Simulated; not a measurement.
# S4NbTl3, r2SCAN with spin-orbit coupling: a self-consistent calculation at fixed positions

Program: an electronic-structure code (development build), plane waves with its own PAW datasets. The cell is a known structure type with other elements put in, at an estimated volume. It was generated, and needn't be a real material.

## Input

Lengths are in Å, energies in eV and positions fractional. Keys for the starting density, mixing and convergence are left out.

```yaml
crystal:
  lattice:
    - [-3.742701, 3.742701, 3.742701]
    - [3.742701, -3.742701, 3.742701]
    - [3.742701, 3.742701, -3.742701]
  atoms:
    - { symbol: S, position: [0.334, 0.334, 0.334] }
    - { symbol: S, position: [0.666, 0.0, 0.0] }
    - { symbol: S, position: [0.0, 0.0, 0.666] }
    - { symbol: S, position: [0.0, 0.666, 0.0] }
    - { symbol: Nb, position: [0.0, 0.0, 0.0], spin: 1, spin_axis: [0.57735, 0.57735, -0.57735] }
    - { symbol: Tl, position: [0.0, 0.5, 0.5] }
    - { symbol: Tl, position: [0.5, 0.0, 0.5] }
    - { symbol: Tl, position: [0.5, 0.5, 0.0] }
kpoints:
  mp_grid: { grid: [4, 4, 4], shift: [0.0, 0.0, 0.0] }
magnetization:
  noncollinear: true
  spin_orbit: true
scf:
  occupations: { method: fermi_dirac, width: 0.0415 }
hamiltonian:
  pseudopotentials: { kind: paw_fr }
  xc: r2scan
basis:
  ecutwfc: 500
```

## Result

- Free energy: -42462.5605 eV per cell, -5307.8201 eV per atom (its zero depends on the PAW datasets)
- Energy extrapolated to zero smearing: -42462.5605 eV per cell
- Valence electrons: 76
- k-points at the start of the run: 16
- Spin: spinor wavefunctions, with every site's spin moment under 0.01 μB

Electrons near each atom are the smooth valence density's integral over a sphere (radii in Å: S 1.32, Nb 1.40, Tl 1.40). The spheres may overlap, only waves up to 11 Å⁻¹ are summed, and the values aren't ionic charges.

| Atom | Electrons |
|---|---|
| S 1 | 5.49 |
| S 2 | 5.49 |
| S 3 | 5.49 |
| S 4 | 5.49 |
| Nb 5 | 12.16 |
| Tl 6 | 11.18 |
| Tl 7 | 11.18 |
| Tl 8 | 11.18 |

Long-wave Fourier components of the smooth valence density, as its integral over the cell times exp(-iG·r), in electrons:

| h k l | d, Å | Re | Im |
|---|---|---|---|
| 0 0 1 | 5.293 | 4.60 | 0.00 |
| 0 1 0 | 5.293 | 4.60 | 0.00 |
| 0 1 -1 | 5.293 | 4.60 | 0.00 |
| 1 0 0 | 5.293 | 4.60 | 0.00 |
| 1 0 -1 | 5.293 | 4.60 | 0.00 |
| 1 -1 0 | 5.293 | 4.60 | 0.00 |
| 1 1 -1 | 3.743 | 26.4 | 0.00 |
| 1 -1 1 | 3.743 | 26.4 | 0.00 |
| 1 -1 -1 | 3.743 | 26.4 | 0.00 |
| 0 1 1 | 3.056 | -1.58 | 7.13 |
| 0 1 -2 | 3.056 | -1.58 | 7.13 |
| 0 2 -1 | 3.056 | -1.58 | -7.13 |
| 1 0 1 | 3.056 | -1.58 | 7.13 |
| 1 0 -2 | 3.056 | -1.58 | 7.13 |

This state isn't known to be the ground state.
